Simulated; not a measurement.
# Sn2Hf2Pd2, PBE: a self-consistent calculation at fixed positions

Program: an electronic-structure code (development build), plane waves with its own PAW datasets. The cell is a slab in vacuum. It was generated, and needn't be a real material.

## Input

Lengths are in Å, energies in eV and positions fractional. Keys for the starting density, mixing and convergence are left out.

```yaml
crystal:
  lattice:
    - [4.442294, 0.0, 0.0]
    - [1.908292, 3.845688, 0.0]
    - [0.0, 0.0, 22.49929579]
  atoms:
    - { symbol: Sn, position: [0.746901, 0.774642, 0.46244807] }
    - { symbol: Sn, position: [0.124083, 0.057387, 0.6222104] }
    - { symbol: Hf, position: [0.076008, 0.070354, 0.3777896] }
    - { symbol: Hf, position: [0.432322, 0.414266, 0.54065914] }
    - { symbol: Pd, position: [0.467255, 0.378456, 0.42042018] }
    - { symbol: Pd, position: [0.765053, 0.739354, 0.58070334] }
kpoints:
  mp_grid: { grid: [5, 5, 1], shift: [0.0, 0.5, 0.0] }
magnetization:
  spin_polarized: false
scf:
  occupations: { method: fermi_dirac, width: 0.0447 }
  lower_state_search: "off"
hamiltonian:
  pseudopotentials: { kind: paw }
  xc: pbe
efield:
  axis: 3
  dipole_correction: true
  amplitude: 0.128
basis:
  ecutwfc: 420
```

## Result

- Free energy: -57436.7957 eV per cell, -9572.7993 eV per atom (its zero depends on the PAW datasets)
- Energy extrapolated to zero smearing: -57436.7822 eV per cell
- Valence electrons: 116
- k-points at the start of the run: 13
- Spin: not polarised

Electrons near each atom are the smooth valence density's integral over a sphere (radii in Å: Sn 1.40, Hf 1.40, Pd 1.40). The spheres may overlap, only waves up to 11 Å⁻¹ are summed, and the values aren't ionic charges.

| Atom | Electrons |
|---|---|
| Sn 1 | 12.50 |
| Sn 2 | 12.27 |
| Hf 3 | 23.76 |
| Hf 4 | 23.97 |
| Pd 5 | 17.61 |
| Pd 6 | 17.56 |

Long-wave Fourier components of the smooth valence density, as its integral over the cell times exp(-iG·r), in electrons:

| h k l | d, Å | Re | Im |
|---|---|---|---|
| 0 0 1 | 22.499 | -98.1 | -4.90 |
| 0 0 2 | 11.250 | 53.8 | 5.39 |
| 0 0 3 | 7.500 | -4.44 | -0.03 |
| 0 0 4 | 5.625 | -29.2 | -8.87 |
| 0 0 5 | 4.500 | 38.3 | 16.8 |
| 1 0 0 | 3.979 | -6.19 | -3.48 |
| 1 0 1 | 3.918 | 5.67 | -4.37 |
| 1 0 -1 | 3.918 | 16.1 | 5.15 |
| 0 1 0 | 3.846 | 0.45 | -8.24 |
| 0 1 1 | 3.791 | -4.65 | -0.93 |
| 0 1 -1 | 3.791 | 14.9 | 11.7 |
| 1 0 2 | 3.752 | -13.6 | 13.5 |
| 1 0 -2 | 3.752 | -28.8 | -0.38 |
| 0 0 6 | 3.750 | -27.8 | -19.6 |

This state isn't known to be the ground state.
